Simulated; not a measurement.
# MnBi2Te4, PBEsol: a self-consistent calculation at fixed positions

Program: an electronic-structure code (development build), plane waves with its own PAW datasets. The cell is disordered. It was generated, and needn't be a real material.

## Input

Lengths are in Å, energies in eV and positions fractional. Keys for the starting density, mixing and convergence are left out.

```yaml
crystal:
  lattice:
    - [5.477541, 0.221357, -0.788313]
    - [0.274401, 5.913753, -1.247967]
    - [-0.163396, 0.567129, 6.85695]
  atoms:
    - { symbol: Mn, position: [0.04154, 0.764071, 0.112484] }
    - { symbol: Bi, position: [0.566293, 0.494989, 0.900759] }
    - { symbol: Bi, position: [0.986773, 0.98812, 0.558971] }
    - { symbol: Te, position: [0.697896, 0.573901, 0.368556] }
    - { symbol: Te, position: [0.246672, 0.391995, 0.469213] }
    - { symbol: Te, position: [0.111559, 0.241645, 0.005144] }
    - { symbol: Te, position: [0.535623, 0.98049, 0.786557] }
kpoints:
  mp_grid: { grid: [4, 3, 3], shift: [0.5, 0.5, 0.5] }
magnetization:
  spin_polarized: false
scf:
  occupations: { method: fermi_dirac, width: 0.0419 }
  lower_state_search: "off"
hamiltonian:
  pseudopotentials: { kind: paw }
  xc: pbesol
basis:
  ecutwfc: 420
```

## Result

- Free energy: -55953.5922 eV per cell, -7993.3703 eV per atom (its zero depends on the PAW datasets)
- Energy extrapolated to zero smearing: -55953.5479 eV per cell
- Valence electrons: 109
- k-points at the start of the run: 18
- Spin: not polarised

Electrons near each atom are the smooth valence density's integral over a sphere (radii in Å: Mn 1.40, Bi 1.40, Te 1.40). The spheres may overlap, only waves up to 11 Å⁻¹ are summed, and the values aren't ionic charges.

| Atom | Electrons |
|---|---|
| Mn 1 | 13.81 |
| Bi 2 | 12.71 |
| Bi 3 | 12.70 |
| Te 4 | 13.98 |
| Te 5 | 13.99 |
| Te 6 | 13.98 |
| Te 7 | 14.01 |

Long-wave Fourier components of the smooth valence density, as its integral over the cell times exp(-iG·r), in electrons:

| h k l | d, Å | Re | Im |
|---|---|---|---|
| 0 0 1 | 6.750 | 2.80 | 3.43 |
| 0 1 0 | 5.975 | -7.39 | -0.48 |
| 1 0 0 | 5.441 | 6.91 | -3.87 |
| 0 1 -1 | 4.740 | -6.76 | -18.7 |
| 1 0 -1 | 4.585 | 1.69 | 16.1 |
| 0 1 1 | 4.248 | 10.6 | 18.4 |
| 1 1 0 | 4.227 | -4.07 | -1.76 |
| 1 0 1 | 3.956 | -1.10 | -20.3 |
| 1 1 -1 | 3.944 | -0.63 | -3.81 |
| 1 -1 0 | 3.845 | 28.6 | -2.71 |
| 1 -1 -1 | 3.393 | 2.35 | 1.00 |
| 0 0 2 | 3.375 | 20.7 | 9.51 |
| 1 1 1 | 3.306 | 1.23 | -6.69 |
| 1 -1 1 | 3.292 | -21.0 | -13.3 |

This state isn't known to be the ground state.
